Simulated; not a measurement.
# Ir4Ga4, PBE: a self-consistent calculation at fixed positions

Program: an electronic-structure code (development build), plane waves with its own PAW datasets. The cell is strained, with displaced atoms. It was generated, and needn't be a real material.

## Input

Lengths are in Å, energies in eV and positions fractional. Keys for the starting density, mixing and convergence are left out.

```yaml
crystal:
  lattice:
    - [6.091704, -0.002481, -0.009363]
    - [-0.002481, 6.114956, -0.010585]
    - [-0.004682, -0.005292, 3.045533]
  atoms:
    - { symbol: Ir, position: [0.276747, 0.252493, 0.511965] }
    - { symbol: Ir, position: [0.267729, 0.746205, 0.474643] }
    - { symbol: Ir, position: [0.721979, 0.248241, 0.530497] }
    - { symbol: Ir, position: [0.735069, 0.714296, 0.539226] }
    - { symbol: Ga, position: [0.971122, 0.014252, 0.989429] }
    - { symbol: Ga, position: [0.010695, 0.492112, 0.022462] }
    - { symbol: Ga, position: [0.508548, 0.00869, 0.062848] }
    - { symbol: Ga, position: [0.502379, 0.432799, 0.935734] }
kpoints:
  mp_grid: { grid: [3, 3, 6], shift: [0.5, 0.5, 0.5] }
magnetization:
  spin_polarized: false
scf:
  occupations: { method: fermi_dirac }
  lower_state_search: "off"
hamiltonian:
  pseudopotentials: { kind: paw }
  xc: pbe
basis:
  ecutwfc: 420
```

## Result

- Free energy: -62872.9840 eV per cell, -7859.1230 eV per atom (its zero depends on the PAW datasets)
- Energy extrapolated to zero smearing: -62872.9349 eV per cell
- Valence electrons: 120
- k-points at the start of the run: 27
- Spin: not polarised

Electrons near each atom are the smooth valence density's integral over a sphere (radii in Å: Ir 1.40, Ga 1.40). The spheres may overlap, only waves up to 11 Å⁻¹ are summed, and the values aren't ionic charges.

| Atom | Electrons |
|---|---|
| Ir 1 | 16.38 |
| Ir 2 | 15.91 |
| Ir 3 | 16.54 |
| Ir 4 | 16.01 |
| Ga 5 | 12.18 |
| Ga 6 | 12.33 |
| Ga 7 | 12.70 |
| Ga 8 | 13.46 |

Long-wave Fourier components of the smooth valence density, as its integral over the cell times exp(-iG·r), in electrons:

| h k l | d, Å | Re | Im |
|---|---|---|---|
| 0 1 0 | 6.115 | -2.76 | -7.37 |
| 1 0 0 | 6.092 | -8.34 | 2.10 |
| 1 -1 0 | 4.317 | -1.29 | -4.53 |
| 1 1 0 | 4.314 | -0.25 | 6.17 |
| 0 2 0 | 3.058 | -6.31 | 0.35 |
| 2 0 0 | 3.046 | -3.01 | 0.98 |
| 0 0 1 | 3.046 | -4.82 | 3.00 |
| 1 -2 0 | 2.733 | 3.20 | 8.15 |
| 1 2 0 | 2.732 | 11.8 | -3.44 |
| 0 1 -1 | 2.730 | 0.02 | 0.73 |
| 1 0 -1 | 2.727 | 10.7 | 2.99 |
| 2 -1 0 | 2.727 | 2.84 | 9.28 |
| 2 1 0 | 2.725 | 1.97 | -1.77 |
| 0 1 1 | 2.722 | 5.87 | -9.44 |

This state isn't known to be the ground state.
